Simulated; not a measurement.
# ZrCsAu2, PBE: a self-consistent calculation at fixed positions

Program: an electronic-structure code (development build), plane waves with its own PAW datasets. The cell is a known structure type with other elements put in, then strained and with its atoms displaced. It was generated, and needn't be a real material.

## Input

Lengths are in Å, energies in eV and positions fractional. Keys for the starting density, mixing and convergence are left out.

```yaml
crystal:
  lattice:
    - [0.016343, 3.628584, 3.651343]
    - [3.643116, -0.00184, 3.669526]
    - [3.644818, 3.64847, -0.003543]
  atoms:
    - { symbol: Zr, position: [0.481478, 0.505598, 0.488412] }
    - { symbol: Cs, position: [0.001223, 0.996593, 0.002051] }
    - { symbol: Au, position: [0.248078, 0.266546, 0.242936] }
    - { symbol: Au, position: [0.741636, 0.754631, 0.761686] }
kpoints:
  mp_grid: { grid: [4, 4, 4], shift: [0.5, 0.0, 0.0] }
magnetization:
  spin_polarized: false
scf:
  occupations: { method: fermi_dirac }
  lower_state_search: "off"
hamiltonian:
  pseudopotentials: { kind: paw }
  xc: pbe
basis:
  ecutwfc: 420
```

## Result

- Free energy: -36151.2607 eV per cell, -9037.8152 eV per atom (its zero depends on the PAW datasets)
- Energy extrapolated to zero smearing: -36151.1699 eV per cell
- Valence electrons: 59
- k-points at the start of the run: 32
- Spin: not polarised

Electrons near each atom are the smooth valence density's integral over a sphere (radii in Å: Zr 1.40, Cs 1.40, Au 1.40). The spheres may overlap, only waves up to 11 Å⁻¹ are summed, and the values aren't ionic charges.

| Atom | Electrons |
|---|---|
| Zr 1 | 9.78 |
| Cs 2 | 6.82 |
| Au 3 | 17.83 |
| Au 4 | 17.83 |

Long-wave Fourier components of the smooth valence density, as its integral over the cell times exp(-iG·r), in electrons:

| h k l | d, Å | Re | Im |
|---|---|---|---|
| 0 0 1 | 4.219 | -1.23 | -0.67 |
| 0 1 0 | 4.217 | -4.08 | 0.45 |
| 1 1 1 | 4.214 | -2.92 | -1.23 |
| 1 0 0 | 4.189 | -3.52 | -0.97 |
| 1 1 0 | 3.662 | -15.9 | 1.59 |
| 1 0 1 | 3.639 | -16.1 | 0.79 |
| 0 1 1 | 3.636 | -15.9 | 2.52 |
| 0 1 -1 | 2.589 | 26.9 | -1.49 |
| 1 2 1 | 2.585 | 26.8 | -1.70 |
| 1 1 2 | 2.579 | 26.7 | -0.21 |
| 1 0 -1 | 2.575 | 26.8 | 1.16 |
| 2 1 1 | 2.574 | 26.7 | 0.94 |
| 1 -1 0 | 2.566 | 26.6 | 2.64 |
| 1 2 0 | 2.211 | -1.11 | -0.30 |

This state isn't known to be the ground state.
